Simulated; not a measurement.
# F6MoNa, PBE with spin-orbit coupling: a self-consistent calculation at fixed positions

Program: an electronic-structure code (development build), plane waves with its own PAW datasets. The cell is strained, with displaced atoms. It was generated, and needn't be a real material.

## Input

Lengths are in Å, energies in eV and positions fractional. Keys for the starting density, mixing and convergence are left out.

```yaml
crystal:
  lattice:
    - [-0.080128, 3.930578, 4.093817]
    - [4.051335, -0.085184, 4.098874]
    - [4.090337, 3.974637, -0.124186]
  atoms:
    - { symbol: F, position: [0.783189, 0.210081, 0.207962] }
    - { symbol: F, position: [0.213524, 0.790607, 0.209761] }
    - { symbol: F, position: [0.221464, 0.774261, 0.786566] }
    - { symbol: F, position: [0.784163, 0.213887, 0.783626] }
    - { symbol: F, position: [0.214784, 0.20885, 0.786381] }
    - { symbol: F, position: [0.791871, 0.782869, 0.213188] }
    - { symbol: Mo, position: [0.998543, 0.991882, 0.00395], spin: 2, spin_axis: [0.71701, 0.69673, -0.02177] }
    - { symbol: Na, position: [0.497584, 0.495644, 0.511215] }
kpoints:
  mp_grid: { grid: [4, 4, 4], shift: [0.5, 0.5, 0.0] }
magnetization:
  noncollinear: true
  spin_orbit: true
scf:
  occupations: { method: fermi_dirac, width: 0.0144 }
hamiltonian:
  pseudopotentials: { kind: paw_fr }
  xc: pbe
basis:
  ecutwfc: 420
```

## Result

- Free energy: -11295.4982 eV per cell, -1411.9373 eV per atom (its zero depends on the PAW datasets)
- Energy extrapolated to zero smearing: -11295.4982 eV per cell
- Valence electrons: 65
- k-points at the start of the run: 64
- Spin: spinor wavefunctions
- Total spin moment of the cell: about (0.3, 0.6, 0.3) μB

Electrons near each atom are the smooth valence density's integral over a sphere (radii in Å: F 0.96, Mo 1.40, Na 1.40). The spheres may overlap, only waves up to 11 Å⁻¹ are summed, and the values aren't ionic charges. The spin moments are the program's own, under a smooth weight round each atom that overlaps its neighbours', so an atom can show some of a neighbour's spin and they needn't add up to the total.

| Atom | Electrons | Spin moment (x, y, z), μB |
|---|---|---|
| F 1 | 6.86 | 0.06, 0.09, 0.05 |
| F 2 | 6.91 | 0.00, 0.05, 0.00 |
| F 3 | 6.83 | 0.05, 0.08, 0.04 |
| F 4 | 6.86 | 0.00, 0.04, 0.00 |
| F 5 | 6.81 | 0.04, 0.07, 0.06 |
| F 6 | 6.86 | 0.04, 0.09, 0.07 |
| Mo 7 | 16.09 | 0.17, 0.39, 0.19 |
| Na 8 | 8.30 | 0.00, 0.00, 0.00 |

Long-wave Fourier components of the smooth valence density, as the integral over the cell of the density times exp(-iG·r), in electrons:

| h k l | d, Å | Re | Im |
|---|---|---|---|
| 0 0 1 | 4.796 | 11.8 | 0.49 |
| 0 1 0 | 4.740 | 11.3 | 0.43 |
| 1 0 0 | 4.728 | 11.0 | -0.13 |
| 1 1 1 | 4.608 | 11.6 | 0.81 |
| 1 1 0 | 4.155 | 30.7 | 1.17 |
| 0 1 1 | 4.109 | 30.4 | -0.39 |
| 1 0 1 | 3.994 | 30.3 | -1.07 |
| 1 0 -1 | 2.965 | 5.34 | 1.21 |
| 0 1 -1 | 2.926 | 5.44 | 1.65 |
| 1 2 1 | 2.880 | 5.30 | -0.67 |
| 1 -1 0 | 2.880 | 5.07 | -0.46 |
| 1 1 2 | 2.849 | 5.33 | -1.47 |
| 2 1 1 | 2.835 | 5.17 | 0.56 |
| 1 1 -1 | 2.535 | -1.49 | -0.21 |

This state isn't known to be the ground state.
